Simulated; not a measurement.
# Lu6Hg2, a composed functional: a self-consistent calculation at fixed positions

Program: an electronic-structure code (development build), plane waves with its own PAW datasets. The cell is disordered. It was generated, and needn't be a real material.

## Input

Lengths are in Å, energies in eV and positions fractional. Keys for the starting density, mixing and convergence are left out.

```yaml
crystal:
  lattice:
    - [5.257129, 0.618782, 0.758441]
    - [0.928221, 6.219386, 1.561872]
    - [-0.048736, -0.198436, 6.565876]
  atoms:
    - { symbol: Lu, position: [0.833238, 0.029381, 0.584028] }
    - { symbol: Lu, position: [0.341501, 0.637076, 0.623924] }
    - { symbol: Lu, position: [0.488255, 0.143582, 0.169604] }
    - { symbol: Lu, position: [0.039219, 0.517759, 0.306992] }
    - { symbol: Lu, position: [0.643039, 0.718675, 0.971111] }
    - { symbol: Lu, position: [0.064092, 0.969783, 0.018976] }
    - { symbol: Hg, position: [0.858131, 0.405625, 0.723801] }
    - { symbol: Hg, position: [0.285011, 0.161045, 0.614594] }
kpoints:
  mp_grid: { grid: [4, 3, 3], shift: [0.0, 0.0, 0.0] }
magnetization:
  spin_polarized: false
scf:
  occupations: { method: fermi_dirac }
  lower_state_search: "off"
hamiltonian:
  pseudopotentials: { kind: paw }
  xc:
    exchange: { pbe: { weight: 1.0, kappa: 0.521, mu: 0.2525 } }
    correlation: lda
basis:
  ecutwfc: 420
```

## Result

- Free energy: -116944.6582 eV per cell, -14618.0823 eV per atom (its zero depends on the PAW datasets)
- Energy extrapolated to zero smearing: -116944.5208 eV per cell
- Valence electrons: 190
- k-points at the start of the run: 19
- Spin: not polarised

Electrons near each atom are the smooth valence density's integral over a sphere (radii in Å: Lu 1.40, Hg 1.40). The spheres may overlap, only waves up to 11 Å⁻¹ are summed, and the values aren't ionic charges.

| Atom | Electrons |
|---|---|
| Lu 1 | 23.05 |
| Lu 2 | 22.90 |
| Lu 3 | 22.95 |
| Lu 4 | 23.02 |
| Lu 5 | 23.07 |
| Lu 6 | 23.08 |
| Hg 7 | 19.03 |
| Hg 8 | 19.04 |

Long-wave Fourier components of the smooth valence density, as its integral over the cell times exp(-iG·r), in electrons:

| h k l | d, Å | Re | Im |
|---|---|---|---|
| 0 0 1 | 6.403 | -4.19 | 17.1 |
| 0 1 0 | 6.104 | 11.5 | -0.77 |
| 1 0 0 | 5.109 | 11.8 | -1.13 |
| 0 1 1 | 4.886 | 11.3 | 17.7 |
| 1 1 0 | 4.562 | -9.07 | -0.48 |
| 1 0 1 | 4.149 | -18.9 | 14.6 |
| 1 1 1 | 4.135 | 23.3 | 11.0 |
| 0 1 -1 | 4.063 | 23.3 | 20.0 |
| 1 0 -1 | 3.854 | -1.76 | 15.0 |
| 1 -1 0 | 3.487 | 0.67 | 6.60 |
| 1 1 -1 | 3.402 | -34.8 | -53.3 |
| 0 0 2 | 3.201 | 9.30 | -51.8 |
| 1 -1 -1 | 3.132 | 48.3 | -47.8 |
| 0 1 2 | 3.075 | 19.1 | -3.81 |

This state isn't known to be the ground state.
